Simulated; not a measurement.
# GeS4SrLi2, r2SCAN with spin-orbit coupling: a self-consistent calculation at fixed positions

Program: an electronic-structure code (development build), plane waves with its own PAW datasets. The cell is strained, with displaced atoms. It was generated, and needn't be a real material.

## Input

Lengths are in Å, energies in eV and positions fractional. Keys for the starting density, mixing and convergence are left out.

```yaml
crystal:
  lattice:
    - [-3.361125, 3.343133, 3.975455]
    - [3.36569, -3.347739, 3.983196]
    - [3.349276, 3.33589, -3.979343]
  atoms:
    - { symbol: Ge, position: [0.458291, 0.454957, 0.999691] }
    - { symbol: S, position: [0.17333, 0.553616, 0.037802] }
    - { symbol: S, position: [0.486393, 0.469542, 0.580731] }
    - { symbol: S, position: [0.505995, 0.15601, 0.002635] }
    - { symbol: S, position: [0.911724, 0.938727, 0.448246] }
    - { symbol: Sr, position: [0.99271, 0.975767, 0.987962] }
    - { symbol: Li, position: [0.779263, 0.267341, 0.567387] }
    - { symbol: Li, position: [0.2729, 0.790436, 0.500077] }
kpoints:
  mp_grid: { grid: [4, 4, 4], shift: [0.5, 0.5, 0.0] }
magnetization:
  noncollinear: true
  spin_orbit: true
scf:
  occupations: { method: methfessel_paxton, width: 0.0257 }
hamiltonian:
  pseudopotentials: { kind: paw_fr }
  xc: r2scan
basis:
  ecutwfc: 500
```

## Result

- Free energy: -11891.8667 eV per cell, -1486.4833 eV per atom (its zero depends on the PAW datasets)
- Energy extrapolated to zero smearing: -11891.8667 eV per cell
- Valence electrons: 54
- k-points at the start of the run: 32
- Spin: spinor wavefunctions, with every site's spin moment under 0.01 μB

Electrons near each atom are the smooth valence density's integral over a sphere (radii in Å: Ge 1.40, S 1.32, Sr 1.40, Li 1.40). The spheres may overlap, only waves up to 11 Å⁻¹ are summed, and the values aren't ionic charges.

| Atom | Electrons |
|---|---|
| Ge 1 | 13.47 |
| S 2 | 5.59 |
| S 3 | 5.25 |
| S 4 | 5.67 |
| S 5 | 5.28 |
| Sr 6 | 7.97 |
| Li 7 | 2.89 |
| Li 8 | 2.75 |

Long-wave Fourier components of the smooth valence density, as its integral over the cell times exp(-iG·r), in electrons:

| h k l | d, Å | Re | Im |
|---|---|---|---|
| 0 1 0 | 5.135 | -6.02 | -3.72 |
| 1 0 -1 | 5.129 | -5.70 | -5.06 |
| 0 1 -1 | 5.119 | -8.67 | -3.34 |
| 1 0 0 | 5.113 | -7.34 | -4.58 |
| 1 -1 0 | 4.744 | 17.0 | -1.33 |
| 0 0 1 | 4.727 | 14.5 | 1.10 |
| 1 1 -1 | 3.979 | 1.78 | 8.67 |
| 1 -1 -1 | 3.357 | 8.25 | -2.12 |
| 1 -1 1 | 3.340 | 9.93 | -0.64 |
| 0 2 -1 | 3.051 | 13.4 | -1.39 |
| 2 0 -1 | 3.046 | 14.3 | -2.01 |
| 1 1 -2 | 3.044 | 16.6 | 13.5 |
| 1 1 0 | 3.044 | 18.8 | 12.7 |
| 1 -2 0 | 2.812 | -1.96 | -1.56 |

This state isn't known to be the ground state.
